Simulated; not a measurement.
# Ti4O6, a composed functional: a self-consistent calculation at fixed positions

Program: an electronic-structure code (development build), plane waves with its own PAW datasets. The cell is strained, with displaced atoms. It was generated, and needn't be a real material.

## Input

Lengths are in Å, energies in eV and positions fractional. Keys for the starting density, mixing and convergence are left out.

```yaml
crystal:
  lattice:
    - [5.53667244, 0.00449106, -0.03575728]
    - [3.03301371, 4.46515445, 0.00056596]
    - [3.00258732, 1.59947333, 4.19042338]
  atoms:
    - { symbol: Ti, position: [0.09988813, 0.09856123, 0.09904892] }
    - { symbol: Ti, position: [0.40018241, 0.39990668, 0.39903881] }
    - { symbol: Ti, position: [0.90125384, 0.89848635, 0.89995082] }
    - { symbol: Ti, position: [0.59786164, 0.5989838, 0.60536339] }
    - { symbol: O, position: [0.70728458, 0.79626873, 0.24822479] }
    - { symbol: O, position: [0.25010558, 0.70059986, 0.79431245] }
    - { symbol: O, position: [0.79770166, 0.25125743, 0.69888852] }
    - { symbol: O, position: [0.29890125, 0.20115096, 0.75125306] }
    - { symbol: O, position: [0.74721601, 0.30063307, 0.20115657] }
    - { symbol: O, position: [0.19664629, 0.75101239, 0.29934954] }
kpoints:
  mp_grid: { grid: [3, 3, 3], shift: [0, 0, 0] }
magnetization:
  spin_polarized: false
scf:
  occupations: { method: fermi_dirac }
hamiltonian:
  pseudopotentials: { kind: paw }
  xc:
    exchange: pbe
    correlation: pbe
    exx: { coeff: 0.319, omega: 0.162 }
basis:
  ecutwfc: 420
```

## Result

The hybrid ran on the mesh above. Its free energy and density were then corrected to a 4×4×4 mesh, by adding the change that a PBE run showed between the two meshes.

- Free energy: -13381.6971 eV per cell, -1338.1697 eV per atom (its zero depends on the PAW datasets)
- Valence electrons: 84
- k-points at the start of the run: 14
- Spin: not polarised

Electrons near each atom are the smooth valence density's integral over a sphere (radii in Å: Ti 1.40, O 0.95). The spheres may overlap, only waves up to 11 Å⁻¹ are summed, and the values aren't ionic charges.

| Atom | Electrons |
|---|---|
| Ti 1 | 15.80 |
| Ti 2 | 15.75 |
| Ti 3 | 15.80 |
| Ti 4 | 15.78 |
| O 5 | 6.46 |
| O 6 | 6.44 |
| O 7 | 6.53 |
| O 8 | 6.48 |
| O 9 | 6.40 |
| O 10 | 6.54 |

Long-wave Fourier components of the smooth valence density, as its integral over the cell times exp(-iG·r), in electrons:

| h k l | d, Å | Re | Im |
|---|---|---|---|
| 1 1 1 | 4.568 | 0.20 | -0.07 |
| 1 0 0 | 4.294 | 0.18 | -0.02 |
| 0 0 1 | 4.202 | 0.12 | 0.26 |
| 0 1 0 | 4.165 | -0.19 | 0.12 |
| 1 1 0 | 3.761 | 20.1 | 0.34 |
| 1 0 1 | 3.715 | 19.8 | -0.22 |
| 0 1 1 | 3.695 | 19.5 | -0.01 |
| 2 1 1 | 2.762 | -29.7 | 0.12 |
| 1 1 2 | 2.688 | -29.3 | -0.45 |
| 1 2 1 | 2.686 | -29.0 | -0.22 |
| 1 0 -1 | 2.588 | 17.0 | 0.46 |
| 1 -1 0 | 2.556 | 17.2 | -0.61 |
| 0 1 -1 | 2.538 | 16.9 | 0.22 |
| 2 2 1 | 2.353 | -0.06 | -0.10 |

This state isn't known to be the ground state.
